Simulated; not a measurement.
# Br8B2, PBE: a self-consistent calculation at fixed positions

Program: an electronic-structure code (development build), plane waves with its own PAW datasets. The cell is a known structure type with other elements put in, then strained and with its atoms displaced. It was generated, and needn't be a real material.

## Input

Lengths are in Å, energies in eV and positions fractional. Keys for the starting density, mixing and convergence are left out.

```yaml
crystal:
  lattice:
    - [-4.062245, 4.329108, 3.760323]
    - [4.123447, -4.34379, 3.844474]
    - [3.873624, 4.155169, -3.776604]
  atoms:
    - { symbol: Br, position: [0.378546, 0.826039, 0.565476] }
    - { symbol: Br, position: [0.790225, 0.722004, 0.405657] }
    - { symbol: Br, position: [0.747557, 0.822486, 0.944248] }
    - { symbol: Br, position: [0.792232, 0.394187, 0.999481] }
    - { symbol: Br, position: [0.647313, 0.182445, 0.422645] }
    - { symbol: Br, position: [0.164951, 0.582911, 0.887319] }
    - { symbol: Br, position: [0.255164, 0.217935, 0.046921] }
    - { symbol: Br, position: [0.192982, 0.26892, 0.550499] }
    - { symbol: B, position: [0.09737, 0.799486, 0.248202] }
    - { symbol: B, position: [0.826211, 0.089689, 0.719557] }
kpoints:
  mp_grid: { grid: [3, 3, 3], shift: [0.5, 0.0, 0.0] }
magnetization:
  spin_polarized: false
scf:
  occupations: { method: fermi_dirac }
  lower_state_search: "off"
hamiltonian:
  pseudopotentials: { kind: paw }
  xc: pbe
basis:
  ecutwfc: 420
```

## Result

- Free energy: -22569.1663 eV per cell, -2256.9166 eV per atom (its zero depends on the PAW datasets)
- Energy extrapolated to zero smearing: -22568.9875 eV per cell
- Valence electrons: 62
- k-points at the start of the run: 14
- Spin: not polarised

Electrons near each atom are the smooth valence density's integral over a sphere (radii in Å: Br 1.40, B 1.15). The spheres may overlap, only waves up to 11 Å⁻¹ are summed, and the values aren't ionic charges.

| Atom | Electrons |
|---|---|
| Br 1 | 5.92 |
| Br 2 | 5.88 |
| Br 3 | 5.85 |
| Br 4 | 5.95 |
| Br 5 | 5.89 |
| Br 6 | 5.89 |
| Br 7 | 5.82 |
| Br 8 | 5.85 |
| B 9 | 2.01 |
| B 10 | 1.94 |

Long-wave Fourier components of the smooth valence density, as its integral over the cell times exp(-iG·r), in electrons:

| h k l | d, Å | Re | Im |
|---|---|---|---|
| 1 -1 0 | 5.952 | -0.40 | 1.58 |
| 0 0 1 | 5.686 | -0.05 | 2.05 |
| 0 1 -1 | 5.670 | -6.37 | 0.31 |
| 1 0 0 | 5.651 | 2.78 | 1.98 |
| 0 1 0 | 5.554 | 0.26 | -0.37 |
| 1 0 -1 | 5.464 | 2.17 | 0.38 |
| 1 -1 1 | 4.239 | -6.12 | -3.85 |
| 1 -1 -1 | 3.995 | 9.64 | 1.33 |
| 1 1 -1 | 3.802 | -2.17 | 0.69 |
| 1 -2 1 | 3.426 | 9.79 | 4.26 |
| 2 -1 0 | 3.397 | 6.71 | -0.82 |
| 1 -2 0 | 3.334 | 3.58 | 2.02 |
| 1 0 1 | 3.315 | 6.79 | 1.19 |
| 0 1 -2 | 3.303 | 4.33 | -1.00 |

This state isn't known to be the ground state.
